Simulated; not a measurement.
# K2ReO6Mn, PBE: a self-consistent calculation at fixed positions

Program: an electronic-structure code (development build), plane waves with its own PAW datasets. The cell is a known structure type with other elements put in, at an estimated volume. It was generated, and needn't be a real material.

## Input

Lengths are in Å, energies in eV and positions fractional. Keys for the starting density, mixing and convergence are left out.

```yaml
crystal:
  lattice:
    - [0.0, 4.04026255, 4.04026255]
    - [4.04026255, 0.0, 4.04026255]
    - [4.04026255, 4.04026255, 0.0]
  atoms:
    - { symbol: K, position: [0.25, 0.25, 0.25] }
    - { symbol: K, position: [0.75, 0.75, 0.75] }
    - { symbol: Re, position: [0.0, 0.0, 0.0] }
    - { symbol: O, position: [0.7575, 0.2425, 0.2425] }
    - { symbol: O, position: [0.2425, 0.7575, 0.2425] }
    - { symbol: O, position: [0.2425, 0.7575, 0.7575] }
    - { symbol: O, position: [0.7575, 0.2425, 0.7575] }
    - { symbol: O, position: [0.2425, 0.2425, 0.7575] }
    - { symbol: O, position: [0.7575, 0.7575, 0.2425] }
    - { symbol: Mn, position: [0.5, 0.5, 0.5] }
kpoints:
  mp_grid: { grid: [4, 4, 4], shift: [0.0, 0.0, 0.0] }
magnetization:
  spin_polarized: false
scf:
  occupations: { method: methfessel_paxton, width: 0.211 }
hamiltonian:
  pseudopotentials: { kind: paw }
  xc: pbe
basis:
  ecutwfc: 420
```

## Result

- Free energy: -21247.4961 eV per cell, -2124.7496 eV per atom (its zero depends on the PAW datasets)
- Energy extrapolated to zero smearing: -21247.4881 eV per cell
- Valence electrons: 84
- k-points at the start of the run: 8
- Spin: not polarised

Electrons near each atom are the smooth valence density's integral over a sphere (radii in Å: K 1.40, Re 1.40, O 0.95, Mn 1.40). The spheres may overlap, only waves up to 11 Å⁻¹ are summed, and the values aren't ionic charges.

| Atom | Electrons |
|---|---|
| K 1 | 7.90 |
| K 2 | 7.90 |
| Re 3 | 14.19 |
| O 4 | 5.63 |
| O 5 | 5.63 |
| O 6 | 5.63 |
| O 7 | 5.63 |
| O 8 | 5.63 |
| O 9 | 5.63 |
| Mn 10 | 14.45 |

Long-wave Fourier components of the smooth valence density, as its integral over the cell times exp(-iG·r), in electrons:

| h k l | d, Å | Re | Im |
|---|---|---|---|
| 0 0 1 | 4.665 | 0.15 | 0.00 |
| 0 1 0 | 4.665 | 0.15 | 0.00 |
| 1 0 0 | 4.665 | 0.15 | 0.00 |
| 1 1 1 | 4.665 | 0.15 | 0.00 |
| 0 1 1 | 4.040 | 19.6 | 0.00 |
| 1 0 1 | 4.040 | 19.6 | 0.00 |
| 1 1 0 | 4.040 | 19.6 | 0.00 |
| 0 1 -1 | 2.857 | 18.5 | 0.00 |
| 1 0 -1 | 2.857 | 18.5 | 0.00 |
| 1 1 2 | 2.857 | 18.5 | 0.00 |
| 1 2 1 | 2.857 | 18.5 | 0.00 |
| 1 -1 0 | 2.857 | 18.5 | 0.00 |
| 2 1 1 | 2.857 | 18.5 | 0.00 |
| 0 1 2 | 2.436 | -3.06 | 0.00 |

This state isn't known to be the ground state.
